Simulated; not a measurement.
# Os6Cl5B2, PBE: a self-consistent calculation at fixed positions

Program: an electronic-structure code (development build), plane waves with its own PAW datasets. The cell is a known structure type with other elements put in, then strained and with its atoms displaced. It was generated, and needn't be a real material.

## Input

Lengths are in Å, energies in eV and positions fractional. Keys for the starting density, mixing and convergence are left out.

```yaml
crystal:
  lattice:
    - [6.771005, 0.001005, 0.009696]
    - [-3.384632, 5.854519, 0.000261]
    - [0.008228, 0.005006, 5.765106]
  atoms:
    - { symbol: Os, position: [0.258626, 0.025764, 0.25079] }
    - { symbol: Os, position: [0.72603, 0.740478, 0.736721] }
    - { symbol: Os, position: [0.99097, 0.242882, 0.297377] }
    - { symbol: Os, position: [0.228275, 0.003357, 0.717162] }
    - { symbol: Os, position: [0.770424, 0.735013, 0.236457] }
    - { symbol: Os, position: [0.017624, 0.252277, 0.770889] }
    - { symbol: Cl, position: [0.346813, 0.671374, 0.529832] }
    - { symbol: Cl, position: [0.672099, 0.312835, 0.50218] }
    - { symbol: Cl, position: [0.040517, 0.607457, 0.961489] }
    - { symbol: Cl, position: [0.559356, 0.991897, 0.024428] }
    - { symbol: Cl, position: [0.453864, 0.429092, 0.06771] }
    - { symbol: B, position: [0.003667, 0.988787, 0.036351] }
    - { symbol: B, position: [0.02288, 0.015987, 0.533263] }
kpoints:
  mp_grid: { grid: [3, 3, 3], shift: [0.5, 0.0, 0.0] }
magnetization:
  spin_polarized: false
scf:
  occupations: { method: fermi_dirac }
  lower_state_search: "off"
hamiltonian:
  pseudopotentials: { kind: paw }
  xc: pbe
basis:
  ecutwfc: 420
```

## Result

- Free energy: -74003.5625 eV per cell, -5692.5817 eV per atom (its zero depends on the PAW datasets)
- Energy extrapolated to zero smearing: -74003.2939 eV per cell
- Valence electrons: 137
- k-points at the start of the run: 14
- Spin: not polarised

Electrons near each atom are the smooth valence density's integral over a sphere (radii in Å: Os 1.40, Cl 1.28, B 1.15). The spheres may overlap, only waves up to 11 Å⁻¹ are summed, and the values aren't ionic charges.

| Atom | Electrons |
|---|---|
| Os 1 | 14.81 |
| Os 2 | 14.49 |
| Os 3 | 14.60 |
| Os 4 | 14.99 |
| Os 5 | 14.77 |
| Os 6 | 14.67 |
| Cl 7 | 6.12 |
| Cl 8 | 6.13 |
| Cl 9 | 6.18 |
| Cl 10 | 6.18 |
| Cl 11 | 6.29 |
| B 12 | 3.30 |
| B 13 | 3.85 |

Long-wave Fourier components of the smooth valence density, as its integral over the cell times exp(-iG·r), in electrons:

| h k l | d, Å | Re | Im |
|---|---|---|---|
| 1 0 0 | 5.862 | 21.5 | -1.88 |
| 1 -1 0 | 5.861 | 25.4 | -2.04 |
| 0 1 0 | 5.855 | 21.4 | -1.42 |
| 0 0 1 | 5.765 | 0.01 | -0.56 |
| 1 0 1 | 4.117 | 1.14 | 3.76 |
| 1 -1 1 | 4.113 | -3.94 | -1.75 |
| 0 1 1 | 4.112 | -4.80 | 3.16 |
| 1 -1 -1 | 4.107 | 5.14 | -0.22 |
| 0 1 -1 | 4.104 | 1.89 | 4.53 |
| 1 0 -1 | 4.104 | -3.42 | -1.15 |
| 2 -1 0 | 3.385 | -11.0 | 29.4 |
| 1 1 0 | 3.382 | -13.1 | -34.7 |
| 1 -2 0 | 3.381 | -12.2 | -31.6 |
| 2 0 0 | 2.931 | -9.26 | -5.07 |

This state isn't known to be the ground state.
